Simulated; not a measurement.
# MnBa2TeO6, r2SCAN: a self-consistent calculation at fixed positions

Program: an electronic-structure code (development build), plane waves with its own PAW datasets. The cell matches entry 2002143 of the Crystallography Open Database, at 1.003 times its volume per atom.

## Input

Lengths are in Å, energies in eV and positions fractional. Keys for the starting density, mixing and convergence are left out.

```yaml
crystal:
  lattice:
    - [2.911699, 1.681067, 4.753222]
    - [-2.911699, 1.681067, 4.753222]
    - [0.0, -3.362144, 4.753222]
  atoms:
    - { symbol: Mn, position: [0.0, 0.0, 0.0] }
    - { symbol: Ba, position: [0.25004, 0.25004, 0.25004] }
    - { symbol: Ba, position: [0.74996, 0.74996, 0.74996] }
    - { symbol: Te, position: [0.5, 0.5, 0.5] }
    - { symbol: O, position: [0.7347, 0.7347, 0.2654] }
    - { symbol: O, position: [0.2654, 0.7347, 0.7347] }
    - { symbol: O, position: [0.7347, 0.2654, 0.7347] }
    - { symbol: O, position: [0.7346, 0.2653, 0.2653] }
    - { symbol: O, position: [0.2653, 0.2653, 0.7346] }
    - { symbol: O, position: [0.2653, 0.7346, 0.2653] }
kpoints:
  mp_grid: { grid: [4, 4, 4], shift: [0.0, 0.0, 0.0] }
magnetization:
  spin_polarized: false
scf:
  occupations: { method: fermi_dirac }
  lower_state_search: "off"
hamiltonian:
  pseudopotentials: { kind: paw }
  xc: r2scan
basis:
  ecutwfc: 500
```

## Result

- Free energy: -26242.9380 eV per cell, -2624.2938 eV per atom (its zero depends on the PAW datasets)
- Energy extrapolated to zero smearing: -26242.8152 eV per cell
- Valence electrons: 87
- k-points at the start of the run: 13
- Spin: not polarised

Electrons near each atom are the smooth valence density's integral over a sphere (radii in Å: Mn 1.40, Ba 1.40, Te 1.40, O 0.95). The spheres may overlap, only waves up to 11 Å⁻¹ are summed, and the values aren't ionic charges.

| Atom | Electrons |
|---|---|
| Mn 1 | 14.18 |
| Ba 2 | 7.38 |
| Ba 3 | 7.38 |
| Te 4 | 15.27 |
| O 5 | 5.76 |
| O 6 | 5.76 |
| O 7 | 5.76 |
| O 8 | 5.76 |
| O 9 | 5.76 |
| O 10 | 5.76 |

Long-wave Fourier components of the smooth valence density, as its integral over the cell times exp(-iG·r), in electrons:

| h k l | d, Å | Re | Im |
|---|---|---|---|
| 0 0 1 | 4.755 | -2.74 | 0.00 |
| 1 0 0 | 4.755 | -2.74 | 0.00 |
| 0 1 0 | 4.755 | -2.74 | 0.00 |
| 1 1 1 | 4.753 | -2.70 | 0.00 |
| 1 0 1 | 4.117 | 23.2 | 0.00 |
| 1 1 0 | 4.117 | 23.2 | 0.00 |
| 0 1 1 | 4.117 | 23.2 | 0.00 |
| 0 1 -1 | 2.912 | 16.9 | 0.00 |
| 1 0 -1 | 2.912 | 16.9 | 0.00 |
| 1 -1 0 | 2.912 | 16.9 | 0.00 |
| 2 1 1 | 2.911 | 16.9 | 0.00 |
| 1 1 2 | 2.911 | 16.9 | 0.00 |
| 1 2 1 | 2.911 | 16.9 | 0.00 |
| 1 -1 1 | 2.483 | 2.18 | 0.00 |

This state isn't known to be the ground state.
